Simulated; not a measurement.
# Sn2P2O6H2, RPBE with spin-orbit coupling: a self-consistent calculation at fixed positions

Program: an electronic-structure code (development build), plane waves with its own PAW datasets. The cell comes from a database entry, at a slightly scaled volume.

## Input

Lengths are in Å, energies in eV and positions fractional. Keys for the starting density, mixing and convergence are left out.

```yaml
crystal:
  lattice:
    - [4.712624, 0.0, 4.053417]
    - [3.570714, -6.230746, 0.0]
    - [2.428804, 0.0, -4.053417]
  atoms:
    - { symbol: Sn, position: [0.75608, 0.27076, 0.82781] }
    - { symbol: Sn, position: [0.02684, 0.72924, 0.59857] }
    - { symbol: P, position: [0.36444, 0.27832, 0.25664] }
    - { symbol: P, position: [0.64276, 0.72168, 0.03496] }
    - { symbol: O, position: [0.5957, 0.1586, 0.1785] }
    - { symbol: O, position: [0.7543, 0.8414, 0.8371] }
    - { symbol: O, position: [0.1453, 0.4368, 0.9722] }
    - { symbol: O, position: [0.5821, 0.5632, 0.909] }
    - { symbol: O, position: [0.4087, 0.3864, 0.4878] }
    - { symbol: O, position: [0.7951, 0.6136, 0.3742] }
    - { symbol: H, position: [0.266069, 0.142695, 0.379475] }
    - { symbol: H, position: [0.408764, 0.857305, 0.02217] }
kpoints:
  mp_grid: { grid: [4, 3, 4], shift: [0.5, 0.5, 0.5] }
magnetization:
  noncollinear: true
  spin_orbit: true
scf:
  occupations: { method: cold, width: 0.0662 }
hamiltonian:
  pseudopotentials: { kind: paw_fr }
  xc: rpbe
basis:
  ecutwfc: 420
```

## Result

- Free energy: -17038.0259 eV per cell, -1419.8355 eV per atom (its zero depends on the PAW datasets)
- Energy extrapolated to zero smearing: -17038.0259 eV per cell
- Valence electrons: 76
- k-points at the start of the run: 24
- Spin: spinor wavefunctions, with every site's spin moment under 0.01 μB

Electrons near each atom are the smooth valence density's integral over a sphere (radii in Å: Sn 1.40, P 1.39, O 0.95, H 0.66). The spheres may overlap, only waves up to 11 Å⁻¹ are summed, and the values aren't ionic charges.

| Atom | Electrons |
|---|---|
| Sn 1 | 12.12 |
| Sn 2 | 12.12 |
| P 3 | 8.68 |
| P 4 | 8.68 |
| O 5 | 5.90 |
| O 6 | 5.90 |
| O 7 | 5.91 |
| O 8 | 5.91 |
| O 9 | 5.90 |
| O 10 | 5.90 |
| H 11 | 0.79 |
| H 12 | 0.79 |

Long-wave Fourier components of the smooth valence density, as its integral over the cell times exp(-iG·r), in electrons:

| h k l | d, Å | Re | Im |
|---|---|---|---|
| 0 1 0 | 6.231 | -16.1 | 0.00 |
| 1 0 0 | 5.497 | -2.56 | 17.6 |
| 1 1 0 | 5.497 | -2.56 | 17.6 |
| 0 0 1 | 4.362 | 4.96 | 10.4 |
| 0 1 1 | 4.362 | -4.96 | -10.4 |
| 1 2 0 | 3.438 | 1.87 | -9.82 |
| 1 -1 0 | 3.438 | 1.87 | -9.82 |
| 1 1 -1 | 3.398 | 1.46 | -20.2 |
| 1 -1 -1 | 3.398 | -1.46 | 20.2 |
| 0 2 0 | 3.115 | -15.8 | 0.00 |
| 0 1 -1 | 3.100 | 5.29 | -5.16 |
| 0 2 1 | 3.100 | -5.29 | -5.16 |
| 2 1 0 | 3.063 | 2.27 | 10.2 |
| 1 0 1 | 3.009 | -14.1 | 15.1 |

This state isn't known to be the ground state.
